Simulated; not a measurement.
# O5LaBaCo2, a composed functional: a self-consistent calculation at fixed positions

Program: an electronic-structure code (development build), plane waves with its own PAW datasets. The cell is a known structure type with other elements put in, at an estimated volume. It was generated, and needn't be a real material.

## Input

Lengths are in Å, energies in eV and positions fractional. Keys for the starting density, mixing and convergence are left out.

```yaml
crystal:
  lattice:
    - [4.04904705, 0.0, 0.0]
    - [0.0, 4.01786419, 0.0]
    - [0.0, 0.0, 7.70042522]
  atoms:
    - { symbol: O, position: [0.0, 0.0, 0.5] }
    - { symbol: O, position: [0.5, 0.0, 0.1971] }
    - { symbol: O, position: [0.5, 0.0, 0.8029] }
    - { symbol: O, position: [0.0, 0.5, 0.1982] }
    - { symbol: O, position: [0.0, 0.5, 0.8018] }
    - { symbol: La, position: [0.5, 0.5, 0.0] }
    - { symbol: Ba, position: [0.5, 0.5, 0.5] }
    - { symbol: Co, position: [0.0, 0.0, 0.2456] }
    - { symbol: Co, position: [0.0, 0.0, 0.7544] }
kpoints:
  mp_grid: { grid: [5, 5, 3], shift: [0.5, 0.0, 0.5] }
magnetization:
  spin_polarized: false
scf:
  occupations: { method: fermi_dirac, width: 0.0206 }
  lower_state_search: "off"
hamiltonian:
  pseudopotentials: { kind: paw }
  xc: { exchange: r2scan, correlation: pbe }
basis:
  ecutwfc: 500
```

## Result

- Free energy: -25339.1939 eV per cell, -2815.4660 eV per atom (its zero depends on the PAW datasets)
- Energy extrapolated to zero smearing: -25339.1923 eV per cell
- Valence electrons: 85
- k-points at the start of the run: 18
- Spin: not polarised

Electrons near each atom are the smooth valence density's integral over a sphere (radii in Å: O 0.95, La 1.40, Ba 1.40, Co 1.39). The spheres may overlap, only waves up to 11 Å⁻¹ are summed, and the values aren't ionic charges.

| Atom | Electrons |
|---|---|
| O 1 | 5.69 |
| O 2 | 5.68 |
| O 3 | 5.68 |
| O 4 | 5.68 |
| O 5 | 5.68 |
| La 6 | 8.17 |
| Ba 7 | 7.32 |
| Co 8 | 16.70 |
| Co 9 | 16.70 |

Long-wave Fourier components of the smooth valence density, as its integral over the cell times exp(-iG·r), in electrons:

| h k l | d, Å | Re | Im |
|---|---|---|---|
| 0 0 1 | 7.700 | 3.46 | 0.00 |
| 1 0 0 | 4.049 | 21.9 | 0.00 |
| 0 1 0 | 4.018 | 21.9 | 0.00 |
| 0 0 2 | 3.850 | -28.0 | 0.00 |
| 1 0 1 | 3.584 | -5.12 | 0.00 |
| 1 0 -1 | 3.584 | -5.12 | 0.00 |
| 0 1 1 | 3.562 | -4.97 | 0.00 |
| 0 1 -1 | 3.562 | -4.97 | 0.00 |
| 1 1 0 | 2.852 | 17.8 | 0.00 |
| 1 -1 0 | 2.852 | 17.8 | 0.00 |
| 1 0 2 | 2.790 | -26.2 | 0.00 |
| 1 0 -2 | 2.790 | -26.2 | 0.00 |
| 0 1 2 | 2.780 | -26.0 | 0.00 |
| 0 1 -2 | 2.780 | -26.0 | 0.00 |

This state isn't known to be the ground state.
